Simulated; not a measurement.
# Bi4O8Cl2Eu2, PBE: a self-consistent calculation at fixed positions

Program: an electronic-structure code (development build), plane waves with its own PAW datasets. The cell is strained, with displaced atoms. It was generated, and needn't be a real material.

## Input

Lengths are in Å, energies in eV and positions fractional. Keys for the starting density, mixing and convergence are left out.

```yaml
crystal:
  lattice:
    - [7.982206, 0.022, -0.008009]
    - [0.011, 3.945198, -0.047023]
    - [3.981885, -0.09724, 9.110464]
  atoms:
    - { symbol: Bi, position: [0.390237, 0.476604, 0.724215] }
    - { symbol: Bi, position: [0.901967, 0.49062, 0.713857] }
    - { symbol: Bi, position: [0.108657, 0.498128, 0.276442] }
    - { symbol: Bi, position: [0.625575, 0.480997, 0.282356] }
    - { symbol: O, position: [0.333602, 0.013189, 0.838761] }
    - { symbol: O, position: [0.80904, 0.992528, 0.852008] }
    - { symbol: O, position: [0.08334, 0.506327, 0.844551] }
    - { symbol: O, position: [0.584902, 0.488245, 0.842398] }
    - { symbol: O, position: [0.165416, 0.976863, 0.151751] }
    - { symbol: O, position: [0.6776, 0.006317, 0.14913] }
    - { symbol: O, position: [0.424921, 0.514971, 0.159503] }
    - { symbol: O, position: [0.915627, 0.500593, 0.156469] }
    - { symbol: Cl, position: [0.245909, 0.997323, 0.50522] }
    - { symbol: Cl, position: [0.756155, 0.016742, 0.487086] }
    - { symbol: Eu, position: [0.997055, 0.993407, 0.01105] }
    - { symbol: Eu, position: [0.489049, 0.993005, 0.989244] }
kpoints:
  mp_grid: { grid: [3, 5, 2], shift: [0.0, 0.5, 0.0] }
magnetization:
  spin_polarized: false
scf:
  occupations: { method: fermi_dirac }
  lower_state_search: "off"
hamiltonian:
  pseudopotentials: { kind: paw }
  xc: pbe
basis:
  ecutwfc: 420
```

## Result

- Free energy: -73814.4574 eV per cell, -4613.4036 eV per atom (its zero depends on the PAW datasets)
- Energy extrapolated to zero smearing: -73813.7344 eV per cell
- Valence electrons: 156
- k-points at the start of the run: 16
- Spin: not polarised

Electrons near each atom are the smooth valence density's integral over a sphere (radii in Å: Bi 1.40, O 0.95, Cl 1.28, Eu 1.40). The spheres may overlap, only waves up to 11 Å⁻¹ are summed, and the values aren't ionic charges.

| Atom | Electrons |
|---|---|
| Bi 1 | 12.72 |
| Bi 2 | 12.58 |
| Bi 3 | 12.64 |
| Bi 4 | 12.67 |
| O 5 | 5.70 |
| O 6 | 5.60 |
| O 7 | 5.63 |
| O 8 | 5.64 |
| O 9 | 5.67 |
| O 10 | 5.62 |
| O 11 | 5.59 |
| O 12 | 5.70 |
| Cl 13 | 6.17 |
| Cl 14 | 6.17 |
| Eu 15 | 14.76 |
| Eu 16 | 14.74 |

Long-wave Fourier components of the smooth valence density, as the integral over the cell of the density times exp(-iG·r), in electrons:

| h k l | d, Å | Re | Im |
|---|---|---|---|
| 0 0 1 | 9.113 | 34.3 | -0.30 |
| 1 0 0 | 7.317 | 1.34 | 0.47 |
| 1 0 1 | 7.306 | 1.80 | -4.09 |
| 1 0 -1 | 4.839 | -3.28 | 2.69 |
| 1 0 2 | 4.830 | -1.28 | -5.56 |
| 0 0 2 | 4.556 | -20.2 | -0.06 |
| 2 0 1 | 3.991 | -6.15 | 3.35 |
| 0 1 0 | 3.944 | -6.14 | -2.03 |
| 2 0 0 | 3.658 | 19.0 | 0.67 |
| 2 0 2 | 3.653 | 21.0 | -0.36 |
| 0 1 -1 | 3.652 | 19.4 | 2.24 |
| 0 1 1 | 3.589 | 22.7 | 2.38 |
| 1 1 0 | 3.493 | 0.34 | 1.49 |
| 1 -1 1 | 3.477 | 0.00 | 0.37 |

This state isn't known to be the ground state. Spin polarisation was switched off, and a magnetic state may lie much lower.
